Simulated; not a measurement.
# Si4Lu2Pt4, a composed functional: a self-consistent calculation at fixed positions

Program: an electronic-structure code (development build), plane waves with its own PAW datasets. The cell is strained, with displaced atoms. It was generated, and needn't be a real material.

## Input

Lengths are in Å, energies in eV and positions fractional. Keys for the starting density, mixing and convergence are left out.

```yaml
crystal:
  lattice:
    - [-2.108897, 2.014798, 5.027887]
    - [4.108743, -0.058184, -0.02096]
    - [1.99253, 6.378007, -5.2133]
  atoms:
    - { symbol: Si, position: [0.050503, 0.349203, 0.292712] }
    - { symbol: Si, position: [0.606252, 0.469859, 0.808261] }
    - { symbol: Si, position: [0.459421, 0.712517, 0.22447] }
    - { symbol: Si, position: [0.009972, 0.629128, 0.711217] }
    - { symbol: Lu, position: [0.955549, 0.953414, 0.978602] }
    - { symbol: Lu, position: [0.465879, 0.95628, 0.461851] }
    - { symbol: Pt, position: [0.150233, 0.249627, 0.658591] }
    - { symbol: Pt, position: [0.633682, 0.263281, 0.054008] }
    - { symbol: Pt, position: [0.361249, 0.660837, 0.878783] }
    - { symbol: Pt, position: [0.812622, 0.733347, 0.378343] }
kpoints:
  mp_grid: { grid: [4, 5, 3], shift: [0.0, 0.5, 0.5] }
magnetization:
  spin_polarized: false
scf:
  occupations: { method: cold, width: 0.0825 }
  lower_state_search: "off"
hamiltonian:
  pseudopotentials: { kind: paw }
  xc: { exchange: slater, correlation: lda }
basis:
  ecutwfc: 420
```

## Result

- Free energy: -80403.0354 eV per cell, -8040.3035 eV per atom (its zero depends on the PAW datasets)
- Energy extrapolated to zero smearing: -80403.0356 eV per cell
- Valence electrons: 138
- k-points at the start of the run: 31
- Spin: not polarised

Electrons near each atom are the smooth valence density's integral over a sphere (radii in Å: Si 1.40, Lu 1.40, Pt 1.40). The spheres may overlap, only waves up to 11 Å⁻¹ are summed, and the values aren't ionic charges.

| Atom | Electrons |
|---|---|
| Si 1 | 3.42 |
| Si 2 | 4.84 |
| Si 3 | 4.52 |
| Si 4 | 4.82 |
| Lu 5 | 22.97 |
| Lu 6 | 22.94 |
| Pt 7 | 17.41 |
| Pt 8 | 17.52 |
| Pt 9 | 17.74 |
| Pt 10 | 17.39 |

Long-wave Fourier components of the smooth valence density, as its integral over the cell times exp(-iG·r), in electrons:

| h k l | d, Å | Re | Im |
|---|---|---|---|
| 0 0 1 | 7.871 | 7.18 | 5.81 |
| 1 0 0 | 5.145 | -4.97 | 2.79 |
| 1 0 -1 | 5.060 | -13.5 | 1.27 |
| 0 0 2 | 3.935 | 35.8 | 21.3 |
| 1 -1 -1 | 3.821 | 29.6 | -10.2 |
| 1 0 1 | 3.813 | 36.8 | 16.5 |
| 0 1 0 | 3.791 | 23.2 | 10.1 |
| 1 0 -2 | 3.711 | -3.39 | 22.5 |
| 1 -1 0 | 3.662 | 8.28 | 6.01 |
| 0 1 1 | 3.572 | 2.89 | -12.2 |
| 0 1 -1 | 3.278 | -11.7 | 0.69 |
| 1 -1 -2 | 3.249 | -2.78 | -9.62 |
| 1 -1 1 | 2.976 | -1.78 | 6.28 |
| 0 1 2 | 2.893 | -7.11 | 9.84 |

This state isn't known to be the ground state.
